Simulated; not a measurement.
# Pb2I2F2, PBE: a self-consistent calculation at fixed positions

Program: an electronic-structure code (development build), plane waves with its own PAW datasets. The cell matches entry 2200401 of the Crystallography Open Database, at 1.014 times its volume per atom.

## Input

Lengths are in Å, energies in eV and positions fractional. Keys for the starting density, mixing and convergence are left out.

```yaml
crystal:
  lattice:
    - [4.257757, 0.0, 0.0]
    - [0.0, 4.257757, 0.0]
    - [0.0, 0.0, 8.842276]
  atoms:
    - { symbol: Pb, position: [0.25, 0.25, 0.16392] }
    - { symbol: Pb, position: [0.75, 0.75, 0.83608] }
    - { symbol: I, position: [0.25, 0.25, 0.66297] }
    - { symbol: I, position: [0.75, 0.75, 0.33703] }
    - { symbol: F, position: [0.75, 0.25, 0.0] }
    - { symbol: F, position: [0.25, 0.75, 0.0] }
kpoints:
  mp_grid: { grid: [4, 4, 2], shift: [0.0, 0.0, 0.5] }
magnetization:
  spin_polarized: false
scf:
  occupations: { method: fermi_dirac, width: 0.0124 }
  lower_state_search: "off"
hamiltonian:
  pseudopotentials: { kind: paw }
  xc: pbe
basis:
  ecutwfc: 420
```

## Result

- Free energy: -40458.7677 eV per cell, -6743.1279 eV per atom (its zero depends on the PAW datasets)
- Energy extrapolated to zero smearing: -40458.7677 eV per cell
- Valence electrons: 76
- k-points at the start of the run: 6
- Spin: not polarised

Electrons near each atom are the smooth valence density's integral over a sphere (radii in Å: Pb 1.40, I 1.40, F 0.96). The spheres may overlap, only waves up to 11 Å⁻¹ are summed, and the values aren't ionic charges.

| Atom | Electrons |
|---|---|
| Pb 1 | 11.75 |
| Pb 2 | 11.75 |
| I 3 | 15.10 |
| I 4 | 15.10 |
| F 5 | 6.66 |
| F 6 | 6.66 |

Long-wave Fourier components of the smooth valence density, as its integral over the cell times exp(-iG·r), in electrons:

| h k l | d, Å | Re | Im |
|---|---|---|---|
| 0 0 1 | 8.842 | 10.2 | 0.00 |
| 0 0 2 | 4.421 | -8.89 | 0.00 |
| 0 1 1 | 3.836 | 5.13 | 0.00 |
| 0 1 -1 | 3.836 | -5.13 | 0.00 |
| 1 0 1 | 3.836 | 5.13 | 0.00 |
| 1 0 -1 | 3.836 | -5.13 | 0.00 |
| 0 1 2 | 3.067 | -31.7 | 0.00 |
| 0 1 -2 | 3.067 | 31.7 | 0.00 |
| 1 0 2 | 3.067 | -31.7 | 0.00 |
| 1 0 -2 | 3.067 | 31.7 | 0.00 |
| 1 1 0 | 3.011 | -24.1 | 0.00 |
| 1 -1 0 | 3.011 | 24.1 | 0.00 |
| 0 0 3 | 2.947 | 16.0 | 0.00 |
| 1 1 1 | 2.850 | 13.4 | 0.00 |

This state isn't known to be the ground state.
